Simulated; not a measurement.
# CoSc3C4, PBE with spin-orbit coupling: a self-consistent calculation at fixed positions

Program: an electronic-structure code (development build), plane waves with its own PAW datasets. The cell is strained, with displaced atoms. It was generated, and needn't be a real material.

## Input

Lengths are in Å, energies in eV and positions fractional. Keys for the starting density, mixing and convergence are left out.

```yaml
crystal:
  lattice:
    - [-0.145798, 4.272518, -0.150835]
    - [3.236724, -0.113188, 0.028064]
    - [1.495897, 2.286481, -6.060377]
  atoms:
    - { symbol: Co, position: [0.989133, 0.484617, 0.000167], spin: 3, spin_axis: [0.22502, 0.34394, -0.91163] }
    - { symbol: Sc, position: [0.514754, 0.992497, 0.994724] }
    - { symbol: Sc, position: [0.818258, 0.809427, 0.373005] }
    - { symbol: Sc, position: [0.197876, 0.191131, 0.632449] }
    - { symbol: C, position: [0.469437, 0.623837, 0.757324] }
    - { symbol: C, position: [0.784189, 0.647896, 0.743624] }
    - { symbol: C, position: [0.53437, 0.357532, 0.256555] }
    - { symbol: C, position: [0.180735, 0.351599, 0.255424] }
kpoints:
  mp_grid: { grid: [5, 6, 3], shift: [0.0, 0.0, 0.0] }
magnetization:
  noncollinear: true
  spin_orbit: true
scf:
  occupations: { method: fermi_dirac }
hamiltonian:
  pseudopotentials: { kind: paw_fr }
  xc: pbe
basis:
  ecutwfc: 420
```

## Result

- Free energy: -12540.0841 eV per cell, -1567.5105 eV per atom (its zero depends on the PAW datasets)
- Energy extrapolated to zero smearing: -12540.0311 eV per cell
- Valence electrons: 66
- k-points at the start of the run: 90
- Spin: spinor wavefunctions, with every site's spin moment under 0.01 μB

Electrons near each atom are the smooth valence density's integral over a sphere (radii in Å: Co 1.39, Sc 1.40, C 1.06). The spheres may overlap, only waves up to 11 Å⁻¹ are summed, and the values aren't ionic charges.

| Atom | Electrons |
|---|---|
| Co 1 | 17.36 |
| Sc 2 | 10.27 |
| Sc 3 | 10.19 |
| Sc 4 | 10.06 |
| C 5 | 4.45 |
| C 6 | 4.44 |
| C 7 | 4.08 |
| C 8 | 4.11 |

Long-wave Fourier components of the smooth valence density, as its integral over the cell times exp(-iG·r), in electrons:

| h k l | d, Å | Re | Im |
|---|---|---|---|
| 0 0 1 | 5.987 | 11.9 | 0.48 |
| 1 0 1 | 4.101 | 8.61 | 0.25 |
| 1 0 0 | 3.927 | 8.32 | 1.69 |
| 0 1 0 | 3.130 | -7.62 | -1.09 |
| 0 1 1 | 3.109 | -8.07 | -0.92 |
| 1 0 2 | 3.017 | -2.53 | 1.44 |
| 0 0 2 | 2.994 | 8.77 | 0.88 |
| 1 0 -1 | 2.817 | -1.91 | 2.41 |
| 1 -1 0 | 2.663 | -1.52 | 0.70 |
| 0 1 -1 | 2.528 | -9.76 | -0.86 |
| 0 1 2 | 2.495 | -11.0 | -0.20 |
| 1 1 1 | 2.493 | -2.34 | -2.36 |
| 1 -1 1 | 2.483 | -24.2 | 2.17 |
| 1 -1 -1 | 2.385 | -22.9 | 0.93 |

This state isn't known to be the ground state.
